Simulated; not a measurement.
# Cu5, r2SCAN: a self-consistent calculation at fixed positions

Program: an electronic-structure code (development build), plane waves with its own PAW datasets. The cell is a crystal's, with a point defect. It was generated, and needn't be a real material.

## Input

Lengths are in Å, energies in eV and positions fractional. Keys for the starting density, mixing and convergence are left out.

```yaml
crystal:
  lattice:
    - [0.002699, 3.532147, 3.516437]
    - [3.518476, 0.004854, 3.514282]
    - [3.526113, 3.537629, -0.002783]
  atoms:
    - { symbol: Cu, position: [0.603979, 0.57059, 0.62133] }
    - { symbol: Cu, position: [0.120114, 0.624637, 0.644417] }
    - { symbol: Cu, position: [0.601679, 0.514574, 0.213339] }
    - { symbol: Cu, position: [0.570939, 0.054608, 0.658441] }
    - { symbol: Cu, position: [0.180305, 0.195685, 0.402967] }
kpoints:
  mp_grid: { grid: [5, 5, 5], shift: [0.0, 0.5, 0.5] }
magnetization:
  spin_polarized: false
scf:
  occupations: { method: fermi_dirac }
  lower_state_search: "off"
hamiltonian:
  pseudopotentials: { kind: paw }
  xc: r2scan
basis:
  ecutwfc: 500
```

## Result

- Free energy: -33152.8188 eV per cell, -6630.5638 eV per atom (its zero depends on the PAW datasets)
- Energy extrapolated to zero smearing: -33152.7970 eV per cell
- Valence electrons: 95
- k-points at the start of the run: 63
- Spin: not polarised

Electrons near each atom are the smooth valence density's integral over a sphere (radii in Å: Cu 1.40). The spheres may overlap, only waves up to 11 Å⁻¹ are summed, and the values aren't ionic charges.

| Atom | Electrons |
|---|---|
| Cu 1 | 18.67 |
| Cu 2 | 18.57 |
| Cu 3 | 18.62 |
| Cu 4 | 18.58 |
| Cu 5 | 18.24 |

Long-wave Fourier components of the smooth valence density, as its integral over the cell times exp(-iG·r), in electrons:

| h k l | d, Å | Re | Im |
|---|---|---|---|
| 0 0 1 | 4.074 | -40.3 | 12.5 |
| 1 1 1 | 4.070 | -16.1 | -9.01 |
| 1 0 0 | 4.066 | -21.9 | 0.73 |
| 0 1 0 | 4.063 | -21.6 | -0.83 |
| 1 0 1 | 3.532 | -1.35 | 6.76 |
| 0 1 1 | 3.521 | -14.6 | 9.62 |
| 1 1 0 | 3.517 | -3.76 | -8.52 |
| 1 1 2 | 2.497 | 6.66 | -13.2 |
| 0 1 -1 | 2.493 | 14.6 | -1.96 |
| 2 1 1 | 2.492 | 9.10 | 12.3 |
| 1 -1 0 | 2.490 | 11.1 | -7.34 |
| 1 0 -1 | 2.490 | 3.62 | 10.9 |
| 1 2 1 | 2.486 | 17.9 | -9.10 |
| 1 0 2 | 2.131 | 29.5 | 9.92 |

This state isn't known to be the ground state.
